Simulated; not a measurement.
# Sb2Ni3Se2, a composed functional: a self-consistent calculation at fixed positions

Program: an electronic-structure code (development build), plane waves with its own PAW datasets. The cell is a known structure type with other elements put in, at an estimated volume. It was generated, and needn't be a real material.

## Input

Lengths are in Å, energies in eV and positions fractional. Keys for the starting density, mixing and convergence are left out.

```yaml
crystal:
  lattice:
    - [2.789468, -1.610498, -4.555177]
    - [0.0, 3.221005, -4.555177]
    - [2.789468, 1.610498, 4.555177]
  atoms:
    - { symbol: Sb, position: [0.0, 0.0, 0.0] }
    - { symbol: Sb, position: [0.5, 0.5, 0.5] }
    - { symbol: Ni, position: [0.5, 0.0, 0.5] }
    - { symbol: Ni, position: [0.0, 0.5, 0.5] }
    - { symbol: Ni, position: [0.0, 0.0, 0.5] }
    - { symbol: Se, position: [0.285, 0.285, 0.855] }
    - { symbol: Se, position: [0.715, 0.715, 0.145] }
kpoints:
  mp_grid: { grid: [4, 4, 4], shift: [0.0, 0.0, 0.0] }
magnetization:
  spin_polarized: false
scf:
  occupations: { method: fermi_dirac }
  lower_state_search: "off"
hamiltonian:
  pseudopotentials: { kind: paw }
  xc: { exchange: rpbe, correlation: pbe }
basis:
  ecutwfc: 420
```

## Result

- Free energy: -41471.6749 eV per cell, -5924.5250 eV per atom (its zero depends on the PAW datasets)
- Energy extrapolated to zero smearing: -41471.6137 eV per cell
- Valence electrons: 116
- k-points at the start of the run: 13
- Spin: not polarised

Electrons near each atom are the smooth valence density's integral over a sphere (radii in Å: Sb 1.40, Ni 1.38, Se 1.40). The spheres may overlap, only waves up to 11 Å⁻¹ are summed, and the values aren't ionic charges.

| Atom | Electrons |
|---|---|
| Sb 1 | 12.96 |
| Sb 2 | 12.98 |
| Ni 3 | 17.83 |
| Ni 4 | 17.83 |
| Ni 5 | 17.83 |
| Se 6 | 15.21 |
| Se 7 | 15.21 |

Long-wave Fourier components of the smooth valence density, as its integral over the cell times exp(-iG·r), in electrons:

| h k l | d, Å | Re | Im |
|---|---|---|---|
| 0 0 1 | 4.555 | -31.1 | 0.00 |
| 1 0 0 | 4.555 | 10.0 | 0.00 |
| 1 1 -1 | 4.555 | 10.0 | 0.00 |
| 0 1 0 | 4.555 | 10.0 | 0.00 |
| 0 1 -1 | 3.945 | -16.5 | 0.00 |
| 1 0 -1 | 3.945 | -16.5 | 0.00 |
| 1 1 0 | 3.945 | -16.5 | 0.00 |
| 0 1 1 | 2.789 | 16.6 | 0.00 |
| 1 0 1 | 2.789 | 16.6 | 0.00 |
| 1 1 -2 | 2.789 | 16.6 | 0.00 |
| 2 1 -1 | 2.789 | 24.0 | 0.00 |
| 1 2 -1 | 2.789 | 24.0 | 0.00 |
| 1 -1 0 | 2.789 | 24.0 | 0.00 |
| 0 1 -2 | 2.379 | -4.48 | 0.00 |

This state isn't known to be the ground state.
